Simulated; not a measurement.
# Au2B2Ce, PBE: a self-consistent calculation at fixed positions

Program: an electronic-structure code (development build), plane waves with its own PAW datasets. The cell is a known structure type with other elements put in, at an estimated volume. It was generated, and needn't be a real material.

## Input

Lengths are in Å, energies in eV and positions fractional. Keys for the starting density, mixing and convergence are left out.

```yaml
crystal:
  lattice:
    - [0.0, 4.087835, 0.0]
    - [4.087835, 0.0, 0.0]
    - [2.043917, 2.043917, -4.838121]
  atoms:
    - { symbol: Au, position: [0.75, 0.25, 0.5] }
    - { symbol: Au, position: [0.25, 0.75, 0.5] }
    - { symbol: B, position: [0.39, 0.39, 0.22] }
    - { symbol: B, position: [0.61, 0.61, 0.78] }
    - { symbol: Ce, position: [0.0, 0.0, 0.0] }
kpoints:
  mp_grid: { grid: [5, 5, 4], shift: [0.5, 0.5, 0.0] }
magnetization:
  spin_polarized: false
scf:
  occupations: { method: cold, width: 0.0881 }
  lower_state_search: "off"
hamiltonian:
  pseudopotentials: { kind: paw }
  xc: pbe
basis:
  ecutwfc: 420
```

## Result

- Free energy: -33185.8792 eV per cell, -6637.1758 eV per atom (its zero depends on the PAW datasets)
- Energy extrapolated to zero smearing: -33185.8781 eV per cell
- Valence electrons: 56
- k-points at the start of the run: 33
- Spin: not polarised

Electrons near each atom are the smooth valence density's integral over a sphere (radii in Å: Au 1.40, B 1.15, Ce 1.40). The spheres may overlap, only waves up to 11 Å⁻¹ are summed, and the values aren't ionic charges.

| Atom | Electrons |
|---|---|
| Au 1 | 18.00 |
| Au 2 | 18.00 |
| B 3 | 2.48 |
| B 4 | 2.48 |
| Ce 5 | 9.28 |

Long-wave Fourier components of the smooth valence density, as its integral over the cell times exp(-iG·r), in electrons:

| h k l | d, Å | Re | Im |
|---|---|---|---|
| 0 0 1 | 4.838 | -22.3 | 0.00 |
| 0 1 0 | 3.766 | 3.49 | 0.00 |
| 0 1 1 | 3.766 | 3.49 | 0.00 |
| 1 0 0 | 3.766 | 3.49 | 0.00 |
| 1 0 1 | 3.766 | 3.49 | 0.00 |
| 1 1 1 | 2.890 | -16.0 | 0.00 |
| 1 -1 0 | 2.890 | -16.0 | 0.00 |
| 0 1 -1 | 2.532 | 4.02 | 0.00 |
| 1 0 -1 | 2.532 | 4.02 | 0.00 |
| 0 1 2 | 2.532 | 4.02 | 0.00 |
| 1 0 2 | 2.532 | 4.02 | 0.00 |
| 1 1 0 | 2.481 | 22.6 | 0.00 |
| 1 1 2 | 2.481 | 22.6 | 0.00 |
| 1 -1 1 | 2.481 | 22.6 | 0.00 |

This state isn't known to be the ground state.
